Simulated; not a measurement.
# Sr2Ga2H2Si2, PBE with spin-orbit coupling: a self-consistent calculation at fixed positions

Program: an electronic-structure code (development build), plane waves with its own PAW datasets. The cell is strained, with displaced atoms. It was generated, and needn't be a real material.

## Input

Lengths are in Å, energies in eV and positions fractional. Keys for the starting density, mixing and convergence are left out.

```yaml
crystal:
  lattice:
    - [2.071716, 3.617767, -4.976896]
    - [-2.128883, 3.641871, -0.006453]
    - [2.060653, 3.593578, 4.954727]
  atoms:
    - { symbol: Sr, position: [0.010994, 0.948496, 0.024776] }
    - { symbol: Sr, position: [0.476621, 0.006652, 0.498353] }
    - { symbol: Ga, position: [0.066715, 0.654665, 0.634247] }
    - { symbol: Ga, position: [0.571281, 0.655149, 0.144359] }
    - { symbol: H, position: [0.407394, 0.660332, 0.319756] }
    - { symbol: H, position: [0.905522, 0.630733, 0.821626] }
    - { symbol: Si, position: [0.458238, 0.360436, 0.859785] }
    - { symbol: Si, position: [0.954157, 0.329438, 0.399994] }
kpoints:
  mp_grid: { grid: [3, 5, 3], shift: [0.5, 0.0, 0.5] }
magnetization:
  noncollinear: true
  spin_orbit: true
scf:
  occupations: { method: methfessel_paxton, width: 0.2532 }
hamiltonian:
  pseudopotentials: { kind: paw_fr }
  xc: pbe
basis:
  ecutwfc: 420
```

## Result

- Free energy: -15961.8738 eV per cell, -1995.2342 eV per atom (its zero depends on the PAW datasets)
- Energy extrapolated to zero smearing: -15961.8744 eV per cell
- Valence electrons: 56
- k-points at the start of the run: 23
- Spin: spinor wavefunctions, with every site's spin moment under 0.01 μB

Electrons near each atom are the smooth valence density's integral over a sphere (radii in Å: Sr 1.40, Ga 1.40, H 0.66, Si 1.40). The spheres may overlap, only waves up to 11 Å⁻¹ are summed, and the values aren't ionic charges.

| Atom | Electrons |
|---|---|
| Sr 1 | 8.06 |
| Sr 2 | 8.10 |
| Ga 3 | 12.28 |
| Ga 4 | 12.21 |
| H 5 | 0.70 |
| H 6 | 0.68 |
| Si 7 | 3.27 |
| Si 8 | 3.37 |

Long-wave Fourier components of the smooth valence density, as its integral over the cell times exp(-iG·r), in electrons:

| h k l | d, Å | Re | Im |
|---|---|---|---|
| 1 0 0 | 5.845 | 0.18 | -1.28 |
| 0 0 1 | 5.821 | -1.15 | -1.20 |
| 1 0 -1 | 4.966 | -8.99 | -6.42 |
| 1 1 0 | 3.887 | -0.14 | 0.52 |
| 0 1 1 | 3.878 | 0.70 | 0.89 |
| 0 1 0 | 3.658 | -3.23 | 16.5 |
| 1 1 1 | 3.623 | -4.46 | -11.8 |
| 1 0 1 | 3.603 | 3.78 | 17.4 |
| 2 0 -1 | 3.013 | 0.11 | -1.42 |
| 1 0 -2 | 3.003 | 1.29 | 0.45 |
| 1 1 -1 | 2.946 | 25.8 | -4.62 |
| 1 -1 -1 | 2.944 | 10.5 | 14.9 |
| 2 1 0 | 2.934 | 12.0 | 16.9 |
| 2 0 0 | 2.922 | 22.6 | -10.7 |

This state isn't known to be the ground state.
